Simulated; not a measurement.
# Ba4S4O16, a composed functional: a self-consistent calculation at fixed positions

Program: an electronic-structure code (development build), plane waves with its own PAW datasets. The cell is a slab in vacuum. It was generated, and needn't be a real material.

## Input

Lengths are in Å, energies in eV and positions fractional. Keys for the starting density, mixing and convergence are left out.

```yaml
crystal:
  lattice:
    - [7.717396, 0.0, 0.0]
    - [2.944596, 7.075787, 0.0]
    - [0.0, 0.0, 24.16650243]
  atoms:
    - { symbol: Ba, position: [0.275498, 0.991204, 0.45771431] }
    - { symbol: Ba, position: [0.738941, 0.513066, 0.63275279] }
    - { symbol: Ba, position: [0.253964, 0.460562, 0.37532459] }
    - { symbol: Ba, position: [0.754076, 0.029169, 0.55307021] }
    - { symbol: S, position: [0.754234, 0.016614, 0.37225144] }
    - { symbol: S, position: [0.244883, 0.487771, 0.53941604] }
    - { symbol: S, position: [0.755649, 0.519597, 0.45585462] }
    - { symbol: S, position: [0.248644, 0.978087, 0.6227246] }
    - { symbol: O, position: [0.870535, 0.032171, 0.42563944] }
    - { symbol: O, position: [0.347345, 0.539622, 0.61044564] }
    - { symbol: O, position: [0.668329, 0.750575, 0.47992274] }
    - { symbol: O, position: [0.13903, 0.263715, 0.64144525] }
    - { symbol: O, position: [0.255245, 0.647247, 0.48907006] }
    - { symbol: O, position: [0.774288, 0.185013, 0.64827347] }
    - { symbol: O, position: [0.007456, 0.395971, 0.4518801] }
    - { symbol: O, position: [0.474085, 0.931076, 0.61133258] }
    - { symbol: O, position: [0.640551, 0.483321, 0.40078463] }
    - { symbol: O, position: [0.095765, 0.994628, 0.57842924] }
    - { symbol: O, position: [0.838359, 0.712218, 0.35954876] }
    - { symbol: O, position: [0.370185, 0.244407, 0.53306015] }
    - { symbol: O, position: [0.235911, 0.91557, 0.35172653] }
    - { symbol: O, position: [0.690854, 0.373194, 0.51372896] }
    - { symbol: O, position: [0.499847, 0.091205, 0.39210811] }
    - { symbol: O, position: [0.983984, 0.580422, 0.5554045] }
kpoints:
  mp_grid: { grid: [3, 3, 1], shift: [0.0, 0.5, 0.0] }
magnetization:
  spin_polarized: false
scf:
  occupations: { method: fermi_dirac }
  lower_state_search: "off"
hamiltonian:
  pseudopotentials: { kind: paw }
  xc: { exchange: r2scan, correlation: pbesol }
efield:
  axis: 3
  dipole_correction: true
basis:
  ecutwfc: 500
```

## Result

- Free energy: -36627.4322 eV per cell, -1526.1430 eV per atom (its zero depends on the PAW datasets)
- Energy extrapolated to zero smearing: -36627.0392 eV per cell
- Valence electrons: 160
- k-points at the start of the run: 5
- Spin: not polarised

Electrons near each atom are the smooth valence density's integral over a sphere (radii in Å: Ba 1.40, S 1.32, O 0.95). The spheres may overlap, only waves up to 11 Å⁻¹ are summed, and the values aren't ionic charges.

| Atom | Electrons |
|---|---|
| Ba 1 | 7.30 |
| Ba 2 | 7.31 |
| Ba 3 | 7.24 |
| Ba 4 | 7.31 |
| S 5 | 5.67 |
| S 6 | 5.69 |
| S 7 | 6.00 |
| S 8 | 6.34 |
| O 9 | 5.69 |
| O 10 | 5.37 |
| O 11 | 5.58 |
| O 12 | 5.32 |
| O 13 | 5.58 |
| O 14 | 5.41 |
| O 15 | 5.55 |
| O 16 | 5.67 |
| O 17 | 5.60 |
| O 18 | 5.79 |
| O 19 | 5.32 |
| O 20 | 5.57 |
| O 21 | 5.30 |
| O 22 | 5.46 |
| O 23 | 5.55 |
| O 24 | 5.46 |

Long-wave Fourier components of the smooth valence density, as the integral over the cell of the density times exp(-iG·r), in electrons:

| h k l | d, Å | Re | Im |
|---|---|---|---|
| 0 0 1 | 24.166 | -131 | 2.13 |
| 0 0 2 | 12.083 | 62.4 | -2.72 |
| 0 0 3 | 8.056 | 4.29 | 1.45 |
| 1 0 0 | 7.125 | -0.37 | 1.17 |
| 0 1 0 | 7.076 | -0.76 | -5.56 |
| 1 0 1 | 6.834 | 2.80 | 0.10 |
| 1 0 -1 | 6.834 | -1.49 | -1.85 |
| 0 1 1 | 6.791 | 11.8 | 2.28 |
| 0 1 -1 | 6.791 | -6.69 | 5.73 |
| 1 1 0 | 6.398 | -2.89 | -4.28 |
| 1 1 1 | 6.185 | 11.4 | 6.66 |
| 1 1 -1 | 6.185 | -5.93 | -2.05 |
| 1 0 2 | 6.138 | -6.82 | -1.17 |
| 1 0 -2 | 6.138 | 5.22 | 1.87 |

This state isn't known to be the ground state.
